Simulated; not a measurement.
# Al2O4H4, a composed functional: a self-consistent calculation at fixed positions

Program: an electronic-structure code (development build), plane waves with its own PAW datasets. The cell is strained, with displaced atoms. It was generated, and needn't be a real material.

## Input

Lengths are in Å, energies in eV and positions fractional. Keys for the starting density, mixing and convergence are left out.

```yaml
crystal:
  lattice:
    - [2.864704, -0.027802, -0.028629]
    - [1.491514, -6.095839, -0.179165]
    - [0.036921, -0.099907, -3.634444]
  atoms:
    - { symbol: Al, position: [0.682486, 0.627937, 0.72673] }
    - { symbol: Al, position: [0.30699, 0.357783, 0.247986] }
    - { symbol: O, position: [0.288198, 0.421266, 0.760011] }
    - { symbol: O, position: [0.656671, 0.583624, 0.290532] }
    - { symbol: O, position: [0.078283, 0.830996, 0.743865] }
    - { symbol: O, position: [0.912418, 0.165912, 0.277665] }
    - { symbol: H, position: [0.011863, 0.962689, 0.587262] }
    - { symbol: H, position: [0.982059, 0.038808, 0.111885] }
    - { symbol: H, position: [0.950695, 0.045592, 0.389204] }
    - { symbol: H, position: [0.995794, 0.98307, 0.892558] }
kpoints:
  mp_grid: { grid: [4, 2, 3], shift: [0, 0, 0] }
magnetization:
  spin_polarized: false
scf:
  occupations: { method: methfessel_paxton, width: 0.0244 }
hamiltonian:
  pseudopotentials: { kind: paw }
  xc: { preset: r2scan0, exx: 0.27 }
total_charge: 1
basis:
  ecutwfc: 500
```

## Result

The hybrid ran on the mesh above. Its free energy and density were then corrected to a 6×3×5 mesh, by adding the change that an r2SCAN run showed between the two meshes.

- Free energy: -3422.8292 eV per cell, -342.2829 eV per atom (its zero depends on the PAW datasets)
- Valence electrons: 33
- k-points at the start of the run: 14
- Spin: not polarised

Electrons near each atom are the smooth valence density's integral over a sphere (radii in Å: Al 1.40, O 0.95, H 0.66). The spheres may overlap, only waves up to 11 Å⁻¹ are summed, and the values aren't ionic charges.

| Atom | Electrons |
|---|---|
| Al 1 | 4.43 |
| Al 2 | 3.92 |
| O 3 | 5.96 |
| O 4 | 5.97 |
| O 5 | 6.08 |
| O 6 | 6.30 |
| H 7 | 1.23 |
| H 8 | 1.16 |
| H 9 | 1.69 |
| H 10 | 0.98 |

Long-wave Fourier components of the smooth valence density, as its integral over the cell times exp(-iG·r), in electrons:

| h k l | d, Å | Re | Im |
|---|---|---|---|
| 0 1 0 | 6.074 | -3.76 | -0.01 |
| 0 0 1 | 3.630 | -2.04 | 0.17 |
| 0 1 1 | 3.193 | -3.90 | -0.65 |
| 0 1 -1 | 3.044 | 4.65 | -0.06 |
| 0 2 0 | 3.037 | 2.22 | -0.48 |
| 1 1 0 | 2.799 | 8.33 | 0.19 |
| 1 0 0 | 2.776 | 5.71 | -0.18 |
| 0 2 1 | 2.394 | -13.0 | 1.61 |
| 1 2 0 | 2.359 | 6.05 | 0.58 |
| 1 -1 0 | 2.318 | 7.56 | 1.38 |
| 0 2 -1 | 2.269 | 12.8 | 1.28 |
| 1 1 1 | 2.251 | -11.3 | 0.04 |
| 1 0 1 | 2.212 | 9.68 | -0.15 |
| 1 0 -1 | 2.198 | -9.91 | -2.39 |

This state isn't known to be the ground state.
